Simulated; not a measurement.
# Au2I6Pt, r2SCAN: a self-consistent calculation at fixed positions

Program: an electronic-structure code (development build), plane waves with its own PAW datasets. The cell is disordered. It was generated, and needn't be a real material.

## Input

Lengths are in Å, energies in eV and positions fractional. Keys for the starting density, mixing and convergence are left out.

```yaml
crystal:
  lattice:
    - [7.037725, 0.633749, -0.557364]
    - [-0.689403, 7.475189, 0.19174]
    - [-0.843341, -0.781478, 6.504332]
  atoms:
    - { symbol: Au, position: [0.903202, 0.804879, 0.539672] }
    - { symbol: Au, position: [0.771694, 0.465588, 0.070172] }
    - { symbol: I, position: [0.439584, 0.862824, 0.629415] }
    - { symbol: I, position: [0.681475, 0.404191, 0.5443] }
    - { symbol: I, position: [0.19606, 0.470906, 0.425842] }
    - { symbol: I, position: [0.090287, 0.202064, 0.78178] }
    - { symbol: I, position: [0.428057, 0.082788, 0.194675] }
    - { symbol: I, position: [0.307044, 0.605688, 0.98183] }
    - { symbol: Pt, position: [0.823888, 0.912015, 0.041074] }
kpoints:
  mp_grid: { grid: [3, 3, 3], shift: [0.5, 0.5, 0.5] }
magnetization:
  spin_polarized: false
scf:
  occupations: { method: methfessel_paxton, width: 0.0117 }
  lower_state_search: "off"
hamiltonian:
  pseudopotentials: { kind: paw }
  xc: r2scan
basis:
  ecutwfc: 500
```

## Result

- Free energy: -84023.4184 eV per cell, -9335.9354 eV per atom (its zero depends on the PAW datasets)
- Energy extrapolated to zero smearing: -84023.4184 eV per cell
- Valence electrons: 158
- k-points at the start of the run: 14
- Spin: not polarised

Electrons near each atom are the smooth valence density's integral over a sphere (radii in Å: Au 1.40, I 1.40, Pt 1.40). The spheres may overlap, only waves up to 11 Å⁻¹ are summed, and the values aren't ionic charges.

| Atom | Electrons |
|---|---|
| Au 1 | 17.50 |
| Au 2 | 17.50 |
| I 3 | 14.92 |
| I 4 | 14.93 |
| I 5 | 14.92 |
| I 6 | 14.89 |
| I 7 | 14.90 |
| I 8 | 14.92 |
| Pt 9 | 16.47 |

Long-wave Fourier components of the smooth valence density, as its integral over the cell times exp(-iG·r), in electrons:

| h k l | d, Å | Re | Im |
|---|---|---|---|
| 0 1 0 | 7.483 | -9.10 | 8.67 |
| 1 0 0 | 6.921 | 2.16 | 6.35 |
| 0 0 1 | 6.428 | -0.66 | 3.37 |
| 1 0 -1 | 5.317 | -6.11 | -5.22 |
| 1 -1 0 | 5.138 | 1.99 | 0.93 |
| 0 1 -1 | 5.091 | 8.25 | -9.58 |
| 1 1 0 | 5.026 | -9.27 | 0.97 |
| 0 1 1 | 4.686 | -0.24 | 1.76 |
| 1 1 -1 | 4.445 | -14.3 | -16.5 |
| 1 0 1 | 4.273 | 4.29 | 14.1 |
| 1 -1 -1 | 4.231 | 18.8 | -0.34 |
| 1 -1 1 | 3.826 | -13.3 | 18.6 |
| 0 2 0 | 3.741 | 20.2 | 24.5 |
| 1 1 1 | 3.604 | 25.9 | 6.26 |

This state isn't known to be the ground state.
